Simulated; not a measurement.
# NaCoZr2F11, a composed functional: a self-consistent calculation at fixed positions

Program: an electronic-structure code (development build), plane waves with its own PAW datasets. The cell is a known structure type with other elements put in, then strained and with its atoms displaced. It was generated, and needn't be a real material.

## Input

Lengths are in Å, energies in eV and positions fractional. Keys for the starting density, mixing and convergence are left out.

```yaml
crystal:
  lattice:
    - [4.469573, 3.316908, -0.037119]
    - [4.473642, -3.322396, -0.005261]
    - [3.418695, 0.030923, -6.901751]
  atoms:
    - { symbol: Na, position: [0.995557, 0.99723, 0.001253] }
    - { symbol: Co, position: [0.007987, 0.002974, 0.49281] }
    - { symbol: Zr, position: [0.509865, 0.51612, 0.759021] }
    - { symbol: Zr, position: [0.49809, 0.48403, 0.238775] }
    - { symbol: F, position: [0.507103, 0.481444, 0.498289] }
    - { symbol: F, position: [0.339042, 0.665078, 0.999677] }
    - { symbol: F, position: [0.674941, 0.324999, 0.00051] }
    - { symbol: F, position: [0.235039, 0.248668, 0.353536] }
    - { symbol: F, position: [0.754419, 0.749048, 0.64556] }
    - { symbol: F, position: [0.258519, 0.285354, 0.886914] }
    - { symbol: F, position: [0.730322, 0.742672, 0.108112] }
    - { symbol: F, position: [0.218885, 0.830638, 0.679554] }
    - { symbol: F, position: [0.187794, 0.785901, 0.303398] }
    - { symbol: F, position: [0.78515, 0.18587, 0.309766] }
    - { symbol: F, position: [0.821325, 0.209725, 0.68635] }
kpoints:
  mp_grid: { grid: [4, 4, 3], shift: [0.5, 0.5, 0.0] }
magnetization:
  spin_polarized: false
scf:
  occupations: { method: fermi_dirac }
  lower_state_search: "off"
hamiltonian:
  pseudopotentials: { kind: paw }
  xc:
    exchange: { pbe: { weight: 1.0, kappa: 1.023, mu: 0.1861 } }
    correlation: pbesol
basis:
  ecutwfc: 420
```

## Result

- Free energy: -23847.0144 eV per cell, -1589.8010 eV per atom (its zero depends on the PAW datasets)
- Energy extrapolated to zero smearing: -23846.9085 eV per cell
- Valence electrons: 127
- k-points at the start of the run: 24
- Spin: not polarised

Electrons near each atom are the smooth valence density's integral over a sphere (radii in Å: Na 1.40, Co 1.39, Zr 1.40, F 0.96). The spheres may overlap, only waves up to 11 Å⁻¹ are summed, and the values aren't ionic charges.

| Atom | Electrons |
|---|---|
| Na 1 | 8.51 |
| Co 2 | 16.80 |
| Zr 3 | 10.54 |
| Zr 4 | 10.53 |
| F 5 | 6.80 |
| F 6 | 6.79 |
| F 7 | 6.78 |
| F 8 | 6.77 |
| F 9 | 6.78 |
| F 10 | 6.76 |
| F 11 | 6.75 |
| F 12 | 6.73 |
| F 13 | 6.73 |
| F 14 | 6.75 |
| F 15 | 6.73 |

Long-wave Fourier components of the smooth valence density, as its integral over the cell times exp(-iG·r), in electrons:

| h k l | d, Å | Re | Im |
|---|---|---|---|
| 0 0 1 | 6.885 | -7.42 | -1.04 |
| 0 1 0 | 5.121 | -0.28 | -1.19 |
| 1 0 0 | 5.094 | 0.03 | 0.27 |
| 1 0 1 | 4.827 | -14.2 | 0.51 |
| 0 1 1 | 4.802 | -15.2 | 0.42 |
| 1 1 1 | 4.423 | -5.97 | 0.63 |
| 1 1 0 | 3.998 | 54.1 | -1.53 |
| 0 1 -1 | 3.649 | -9.08 | 2.01 |
| 1 0 -1 | 3.619 | -9.33 | 1.62 |
| 1 1 2 | 3.496 | 4.18 | 0.79 |
| 0 0 2 | 3.443 | 6.97 | -0.04 |
| 1 0 2 | 3.342 | 37.1 | 1.61 |
| 1 -1 0 | 3.320 | 37.1 | 0.63 |
| 0 1 2 | 3.319 | 37.8 | -1.03 |

This state isn't known to be the ground state.
